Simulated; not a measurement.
# Ge2P2Ca, PBE: a self-consistent calculation at fixed positions

Program: an electronic-structure code (development build), plane waves with its own PAW datasets. The cell is a known structure type with other elements put in, then strained and with its atoms displaced. It was generated, and needn't be a real material.

## Input

Lengths are in Å, energies in eV and positions fractional. Keys for the starting density, mixing and convergence are left out.

```yaml
crystal:
  lattice:
    - [2.032252, 3.576181, 0.020672]
    - [-1.999031, 3.557001, 0.021521]
    - [-0.001438, 0.041239, 6.945936]
  atoms:
    - { symbol: Ge, position: [0.324474, 0.361141, 0.634436] }
    - { symbol: Ge, position: [0.661455, 0.669233, 0.377459] }
    - { symbol: P, position: [0.318558, 0.347239, 0.249074] }
    - { symbol: P, position: [0.674379, 0.682186, 0.711276] }
    - { symbol: Ca, position: [0.029473, 0.978094, 0.973611] }
kpoints:
  mp_grid: { grid: [5, 5, 3], shift: [0.5, 0.5, 0.0] }
magnetization:
  spin_polarized: false
scf:
  occupations: { method: gaussian, width: 0.0638 }
  lower_state_search: "off"
hamiltonian:
  pseudopotentials: { kind: paw }
  xc: pbe
basis:
  ecutwfc: 420
```

## Result

- Free energy: -11918.1205 eV per cell, -2383.6241 eV per atom (its zero depends on the PAW datasets)
- Energy extrapolated to zero smearing: -11918.1183 eV per cell
- Valence electrons: 48
- k-points at the start of the run: 38
- Spin: not polarised

Electrons near each atom are the smooth valence density's integral over a sphere (radii in Å: Ge 1.40, P 1.39, Ca 1.40). The spheres may overlap, only waves up to 11 Å⁻¹ are summed, and the values aren't ionic charges.

| Atom | Electrons |
|---|---|
| Ge 1 | 13.10 |
| Ge 2 | 13.03 |
| P 3 | 4.57 |
| P 4 | 4.79 |
| Ca 5 | 8.49 |

Long-wave Fourier components of the smooth valence density, as its integral over the cell times exp(-iG·r), in electrons:

| h k l | d, Å | Re | Im |
|---|---|---|---|
| 0 0 1 | 6.946 | -10.1 | 1.98 |
| 1 1 0 | 3.566 | -5.68 | 0.43 |
| 1 0 0 | 3.524 | -6.14 | -1.74 |
| 0 1 0 | 3.495 | -7.94 | 2.18 |
| 0 0 2 | 3.473 | 0.56 | 0.99 |
| 1 1 1 | 3.188 | 2.54 | 1.51 |
| 1 1 -1 | 3.157 | 21.6 | -0.88 |
| 1 0 1 | 3.149 | 21.7 | -0.53 |
| 1 0 -1 | 3.136 | 3.39 | -2.85 |
| 0 1 1 | 3.130 | 21.7 | -0.97 |
| 0 1 -1 | 3.115 | 5.25 | -0.69 |
| 1 1 2 | 2.503 | 20.9 | -0.50 |
| 1 0 2 | 2.480 | -8.65 | 1.44 |
| 1 1 -2 | 2.473 | -9.22 | -2.54 |

This state isn't known to be the ground state.
